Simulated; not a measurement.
# PbMg2Tb3InN, PBE +U: a self-consistent calculation at fixed positions

Program: an electronic-structure code (development build), plane waves with its own PAW datasets. The cell is a stack of two films. It was generated, and needn't be a real material.

## Input

Lengths are in Å, energies in eV and positions fractional. Keys for the starting density, mixing and convergence are left out.

```yaml
crystal:
  lattice:
    - [4.932099, -0.021412, -0.023446]
    - [-0.021412, 4.837839, -0.060091]
    - [-0.045244, -0.115957, 9.398021]
  atoms:
    - { symbol: Pb, position: [0.652626, 0.410353, 0.284716] }
    - { symbol: Mg, position: [0.163267, 0.417025, 0.093584] }
    - { symbol: Mg, position: [0.620824, 0.920173, 0.11443] }
    - { symbol: Tb, position: [0.355262, 0.387309, 0.799817], spin: 6.0 }
    - { symbol: Tb, position: [0.805873, 0.835981, 0.822364], spin: 6.0 }
    - { symbol: Tb, position: [0.821136, 0.409846, 0.547903], spin: 6.0 }
    - { symbol: In, position: [0.3542, 0.885605, 0.52599] }
    - { symbol: "N", position: [0.813905, 0.328146, 0.807543] }
kpoints:
  mp_grid: { grid: [4, 4, 2], shift: [0.5, 0.5, 0.5] }
magnetization:
  spin_polarized: true
scf:
  occupations: { method: fermi_dirac }
hamiltonian:
  pseudopotentials: { kind: paw }
  xc: pbe
  hubbard:
    projectors: all-electron-ortho-atomic
    sites: [{ species: Tb, l: f, u_eff: 6.43 }]
basis:
  ecutwfc: 420
```

## Result

- Free energy: -51566.0455 eV per cell, -6445.7557 eV per atom (its zero depends on the PAW datasets)
- Energy extrapolated to zero smearing: -51565.9616 eV per cell
- Valence electrons: 109
- k-points at the start of the run: 16
- Spin: collinear
- Total spin moment of the cell: about 19.2 μB

Electrons near each atom are the smooth valence density's integral over a sphere (radii in Å: Pb 1.40, Mg 1.40, Tb 1.40, In 1.40, N 1.02). The spheres may overlap, only waves up to 11 Å⁻¹ are summed, and the values aren't ionic charges. The spin moments are the program's own, from other spheres that don't overlap.

| Atom | Electrons | Spin moment, μB |
|---|---|---|
| Pb 1 | 12.25 | 0.01 |
| Mg 2 | 8.81 | 0.03 |
| Mg 3 | 8.88 | 0.01 |
| Tb 4 | 16.79 | 6.00 |
| Tb 5 | 16.76 | 6.03 |
| Tb 6 | 16.82 | 6.03 |
| In 7 | 11.37 | -0.01 |
| N 8 | 4.76 | -0.10 |

Long-wave Fourier components of the smooth valence density, as its integral over the cell times exp(-iG·r), in electrons:

| h k l | d, Å | Re | Im |
|---|---|---|---|
| 0 0 1 | 9.396 | -1.78 | 20.5 |
| 1 0 0 | 4.932 | -10.2 | 19.4 |
| 0 1 0 | 4.837 | -19.8 | -7.94 |
| 0 0 2 | 4.698 | -7.86 | 0.17 |
| 1 0 -1 | 4.384 | -0.04 | -10.0 |
| 1 0 1 | 4.349 | 0.60 | 1.34 |
| 0 1 -1 | 4.344 | 7.28 | 3.45 |
| 0 1 1 | 4.258 | 2.47 | 2.46 |
| 1 -1 0 | 3.469 | 0.00 | 2.15 |
| 1 1 0 | 3.438 | -9.84 | 0.75 |
| 1 0 -2 | 3.418 | 12.5 | -5.16 |
| 0 1 -2 | 3.412 | 8.69 | 6.61 |
| 1 0 2 | 3.385 | 1.93 | -8.60 |
| 0 1 2 | 3.329 | 5.68 | 4.08 |

This state isn't known to be the ground state. An open f shell has many self-consistent states, and a run often ends in a higher one.
